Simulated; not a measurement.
# O6CaBa2W, a composed functional: a self-consistent calculation at fixed positions

Program: an electronic-structure code (development build), plane waves with its own PAW datasets. The cell is disordered. It was generated, and needn't be a real material.

## Input

Lengths are in Å, energies in eV and positions fractional. Keys for the starting density, mixing and convergence are left out.

```yaml
crystal:
  lattice:
    - [4.61259, 0.811261, 0.101325]
    - [0.528, 7.234605, 0.640275]
    - [-1.06504, 1.008689, 4.927959]
  atoms:
    - { symbol: O, position: [0.168123, 0.660825, 0.398558] }
    - { symbol: O, position: [0.729048, 0.732471, 0.092452] }
    - { symbol: O, position: [0.001671, 0.513884, 0.265211] }
    - { symbol: O, position: [0.073321, 0.108857, 0.382044] }
    - { symbol: Ca, position: [0.706339, 0.623561, 0.631378] }
    - { symbol: Ba, position: [0.54728, 0.373993, 0.208886] }
    - { symbol: Ba, position: [0.133042, 0.862534, 0.868596] }
    - { symbol: W, position: [0.229097, 0.284268, 0.688252] }
    - { symbol: O, position: [0.038846, 0.3086, 0.050349] }
    - { symbol: O, position: [0.725569, 0.15299, 0.91475] }
kpoints:
  mp_grid: { grid: [4, 3, 4], shift: [0.0, 0.0, 0.0] }
magnetization:
  spin_polarized: false
scf:
  occupations: { method: fermi_dirac }
  lower_state_search: "off"
hamiltonian:
  pseudopotentials: { kind: paw }
  xc: { exchange: r2scan, correlation: pbe }
basis:
  ecutwfc: 500
```

## Result

- Free energy: -27545.4540 eV per cell, -2754.5454 eV per atom (its zero depends on the PAW datasets)
- Energy extrapolated to zero smearing: -27545.3285 eV per cell
- Valence electrons: 80
- k-points at the start of the run: 26
- Spin: not polarised

Electrons near each atom are the smooth valence density's integral over a sphere (radii in Å: O 0.95, Ca 1.40, Ba 1.40, W 1.40). The spheres may overlap, only waves up to 11 Å⁻¹ are summed, and the values aren't ionic charges.

| Atom | Electrons |
|---|---|
| O 1 | 5.56 |
| O 2 | 5.60 |
| O 3 | 5.57 |
| O 4 | 5.51 |
| Ca 5 | 8.45 |
| Ba 6 | 7.56 |
| Ba 7 | 7.47 |
| W 8 | 12.14 |
| O 9 | 5.56 |
| O 10 | 5.53 |

Long-wave Fourier components of the smooth valence density, as the integral over the cell of the density times exp(-iG·r), in electrons:

| h k l | d, Å | Re | Im |
|---|---|---|---|
| 0 1 0 | 6.703 | -12.6 | -8.08 |
| 0 0 1 | 4.827 | 2.40 | -0.31 |
| 0 1 1 | 4.674 | 8.64 | 4.83 |
| 1 0 0 | 4.421 | 13.9 | -3.43 |
| 1 1 0 | 4.333 | -7.27 | -4.12 |
| 1 0 -1 | 3.711 | -3.90 | 13.9 |
| 0 1 -1 | 3.439 | 1.71 | -9.00 |
| 0 2 0 | 3.352 | -14.2 | -6.49 |
| 0 2 1 | 3.276 | -7.27 | 3.68 |
| 1 -1 0 | 3.269 | 9.32 | 0.14 |
| 1 1 -1 | 3.260 | 0.54 | 4.91 |
| 1 -1 -1 | 3.233 | -5.87 | -5.05 |
| 1 1 1 | 3.190 | 3.36 | -1.08 |
| 1 2 0 | 3.164 | 11.5 | 1.37 |

This state isn't known to be the ground state.
